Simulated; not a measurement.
# Ge4Ni2Tb2, PBE: a self-consistent calculation at fixed positions

Program: an electronic-structure code (development build), plane waves with its own PAW datasets. The cell is strained, with displaced atoms. It was generated, and needn't be a real material.

## Input

Lengths are in Å, energies in eV and positions fractional. Keys for the starting density, mixing and convergence are left out.

```yaml
crystal:
  lattice:
    - [4.225042, 0.11871, 0.184715]
    - [1.876154, -8.179093, -0.037046]
    - [-0.181261, -0.063774, -4.080892]
  atoms:
    - { symbol: Ge, position: [0.434415, 0.082925, 0.760283] }
    - { symbol: Ge, position: [0.532708, 0.889072, 0.19269] }
    - { symbol: Ge, position: [0.734204, 0.48456, 0.767197] }
    - { symbol: Ge, position: [0.226108, 0.495829, 0.246688] }
    - { symbol: Ni, position: [0.340208, 0.339993, 0.731555] }
    - { symbol: Ni, position: [0.716103, 0.623505, 0.314822] }
    - { symbol: Tb, position: [0.111568, 0.795032, 0.827971] }
    - { symbol: Tb, position: [0.873457, 0.184729, 0.228615] }
kpoints:
  mp_grid: { grid: [4, 3, 5], shift: [0.0, 0.0, 0.0] }
magnetization:
  spin_polarized: false
scf:
  occupations: { method: fermi_dirac }
  lower_state_search: "off"
hamiltonian:
  pseudopotentials: { kind: paw }
  xc: pbe
basis:
  ecutwfc: 420
```

## Result

- Free energy: -48740.1961 eV per cell, -6092.5245 eV per atom (its zero depends on the PAW datasets)
- Energy extrapolated to zero smearing: -48739.3774 eV per cell
- Valence electrons: 130
- k-points at the start of the run: 31
- Spin: not polarised

Electrons near each atom are the smooth valence density's integral over a sphere (radii in Å: Ge 1.40, Ni 1.38, Tb 1.40). The spheres may overlap, only waves up to 11 Å⁻¹ are summed, and the values aren't ionic charges.

| Atom | Electrons |
|---|---|
| Ge 1 | 13.38 |
| Ge 2 | 13.37 |
| Ge 3 | 13.33 |
| Ge 4 | 13.21 |
| Ni 5 | 18.18 |
| Ni 6 | 18.17 |
| Tb 7 | 17.01 |
| Tb 8 | 16.89 |

Long-wave Fourier components of the smooth valence density, as its integral over the cell times exp(-iG·r), in electrons:

| h k l | d, Å | Re | Im |
|---|---|---|---|
| 0 1 0 | 8.226 | -14.4 | -1.44 |
| 1 0 0 | 4.131 | -11.5 | 0.89 |
| 0 2 0 | 4.113 | 1.90 | -0.10 |
| 0 0 1 | 4.068 | 6.87 | 0.24 |
| 1 1 0 | 4.024 | -10.6 | -0.35 |
| 0 1 1 | 3.687 | 21.0 | 5.28 |
| 0 1 -1 | 3.607 | -1.53 | 2.13 |
| 1 -1 0 | 3.430 | 2.65 | -8.14 |
| 1 2 0 | 3.253 | 11.9 | -2.77 |
| 1 0 -1 | 3.042 | -22.0 | 2.17 |
| 1 1 -1 | 2.976 | 25.0 | 2.55 |
| 0 2 1 | 2.933 | -25.4 | 5.04 |
| 0 2 -1 | 2.853 | 19.1 | 12.2 |
| 1 0 1 | 2.774 | 26.8 | -11.8 |

This state isn't known to be the ground state.
